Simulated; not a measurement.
# Mg2Sb2Eu, a composed functional: a self-consistent calculation at fixed positions

Program: an electronic-structure code (development build), plane waves with its own PAW datasets. The cell is strained, with displaced atoms. It was generated, and needn't be a real material.

## Input

Lengths are in Å, energies in eV and positions fractional. Keys for the starting density, mixing and convergence are left out.

```yaml
crystal:
  lattice:
    - [4.688331, -0.025755, -0.007727]
    - [-2.36647, 4.029246, -0.019258]
    - [-0.012713, -0.043924, 7.769894]
  atoms:
    - { symbol: Mg, position: [0.235986, 0.612648, 0.585898] }
    - { symbol: Mg, position: [0.694887, 0.303676, 0.376549] }
    - { symbol: Sb, position: [0.62051, 0.314088, 0.70419] }
    - { symbol: Sb, position: [0.281827, 0.646593, 0.281115] }
    - { symbol: Eu, position: [0.897209, 0.927949, 0.989698], spin: 7.0 }
kpoints:
  mp_grid: { grid: [5, 5, 3], shift: [0, 0, 0] }
magnetization:
  spin_polarized: true
scf:
  occupations: { method: fermi_dirac, width: 0.1206 }
hamiltonian:
  pseudopotentials: { kind: paw }
  xc: { exchange: pbe, correlation: pbe, exx: { coeff: 0.386 } }
basis:
  ecutwfc: 420
```

## Result

- Free energy: -25599.3804 eV per cell, -5119.8761 eV per atom (its zero depends on the PAW datasets)
- Energy extrapolated to zero smearing: -25599.3804 eV per cell
- Valence electrons: 67
- k-points at the start of the run: 38
- Spin: collinear
- Total spin moment of the cell: about 7.0 μB

Electrons near each atom are the smooth valence density's integral over a sphere (radii in Å: Mg 1.40, Sb 1.40, Eu 1.40). The spheres may overlap, only waves up to 11 Å⁻¹ are summed, and the values aren't ionic charges. The spin moments are the program's own, from other spheres that don't overlap.

| Atom | Electrons | Spin moment, μB |
|---|---|---|
| Mg 1 | 9.21 | 0.00 |
| Mg 2 | 9.18 | 0.00 |
| Sb 3 | 13.36 | -0.02 |
| Sb 4 | 13.46 | -0.01 |
| Eu 5 | 14.76 | 6.98 |

Long-wave Fourier components of the smooth valence density, as its integral over the cell times exp(-iG·r), in electrons:

| h k l | d, Å | Re | Im |
|---|---|---|---|
| 0 0 1 | 7.769 | -5.98 | -1.02 |
| 1 -1 0 | 4.069 | -11.2 | 0.78 |
| 1 0 0 | 4.029 | -2.59 | 3.55 |
| 0 1 0 | 4.016 | -8.89 | 1.59 |
| 0 0 2 | 3.885 | -3.58 | 0.68 |
| 1 -1 1 | 3.608 | 32.9 | 7.57 |
| 1 -1 -1 | 3.600 | 11.6 | -3.03 |
| 1 0 -1 | 3.590 | 21.0 | 10.5 |
| 0 1 -1 | 3.584 | 9.94 | 5.17 |
| 1 0 1 | 3.564 | 4.44 | 5.63 |
| 0 1 1 | 3.551 | 28.2 | 8.49 |
| 1 -1 2 | 2.814 | 15.8 | 4.30 |
| 1 0 -2 | 2.809 | 21.1 | 4.41 |
| 0 1 -2 | 2.808 | 10.1 | 3.05 |

This state isn't known to be the ground state.
